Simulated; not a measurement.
# BiAs2Cl2, PBE: a self-consistent calculation at fixed positions

Program: an electronic-structure code (development build), plane waves with its own PAW datasets. The cell is a known structure type with other elements put in, then strained and with its atoms displaced. It was generated, and needn't be a real material.

## Input

Lengths are in Å, energies in eV and positions fractional. Keys for the starting density, mixing and convergence are left out.

```yaml
crystal:
  lattice:
    - [4.641785, 4.460445, -0.008457]
    - [4.666941, -4.485601, 0.013727]
    - [-0.002635, 0.011092, -4.624029]
  atoms:
    - { symbol: Bi, position: [0.995244, 0.016271, 0.981085] }
    - { symbol: As, position: [0.280508, 0.766762, 0.99159] }
    - { symbol: As, position: [0.725402, 0.240272, 0.994456] }
    - { symbol: Cl, position: [0.236272, 0.24545, 0.514245] }
    - { symbol: Cl, position: [0.762813, 0.794182, 0.456374] }
kpoints:
  mp_grid: { grid: [3, 3, 4], shift: [0.5, 0.5, 0.0] }
magnetization:
  spin_polarized: false
scf:
  occupations: { method: fermi_dirac, width: 0.0558 }
  lower_state_search: "off"
hamiltonian:
  pseudopotentials: { kind: paw }
  xc: pbe
basis:
  ecutwfc: 420
```

## Result

- Free energy: -24263.7329 eV per cell, -4852.7466 eV per atom (its zero depends on the PAW datasets)
- Energy extrapolated to zero smearing: -24263.6925 eV per cell
- Valence electrons: 59
- k-points at the start of the run: 19
- Spin: not polarised

Electrons near each atom are the smooth valence density's integral over a sphere (radii in Å: Bi 1.40, As 1.40, Cl 1.28). The spheres may overlap, only waves up to 11 Å⁻¹ are summed, and the values aren't ionic charges.

| Atom | Electrons |
|---|---|
| Bi 1 | 13.04 |
| As 2 | 13.69 |
| As 3 | 13.96 |
| Cl 4 | 6.08 |
| Cl 5 | 6.09 |

Long-wave Fourier components of the smooth valence density, as its integral over the cell times exp(-iG·r), in electrons:

| h k l | d, Å | Re | Im |
|---|---|---|---|
| 0 1 0 | 6.468 | 16.7 | -1.61 |
| 1 0 0 | 6.432 | 8.99 | 0.49 |
| 1 1 0 | 4.654 | 24.3 | -0.49 |
| 0 0 1 | 4.624 | 24.9 | 1.40 |
| 1 -1 0 | 4.473 | -3.36 | 2.64 |
| 0 1 -1 | 3.769 | 8.58 | -1.64 |
| 1 0 1 | 3.759 | 6.77 | 1.44 |
| 0 1 1 | 3.754 | 11.6 | 0.16 |
| 1 0 -1 | 3.750 | 3.14 | -0.32 |
| 1 1 -1 | 3.282 | 35.8 | -4.88 |
| 1 1 1 | 3.279 | 36.9 | 0.24 |
| 0 2 0 | 3.234 | -19.4 | 1.00 |
| 1 -1 1 | 3.223 | -19.9 | -0.52 |
| 2 0 0 | 3.216 | -18.8 | 1.19 |

This state isn't known to be the ground state.
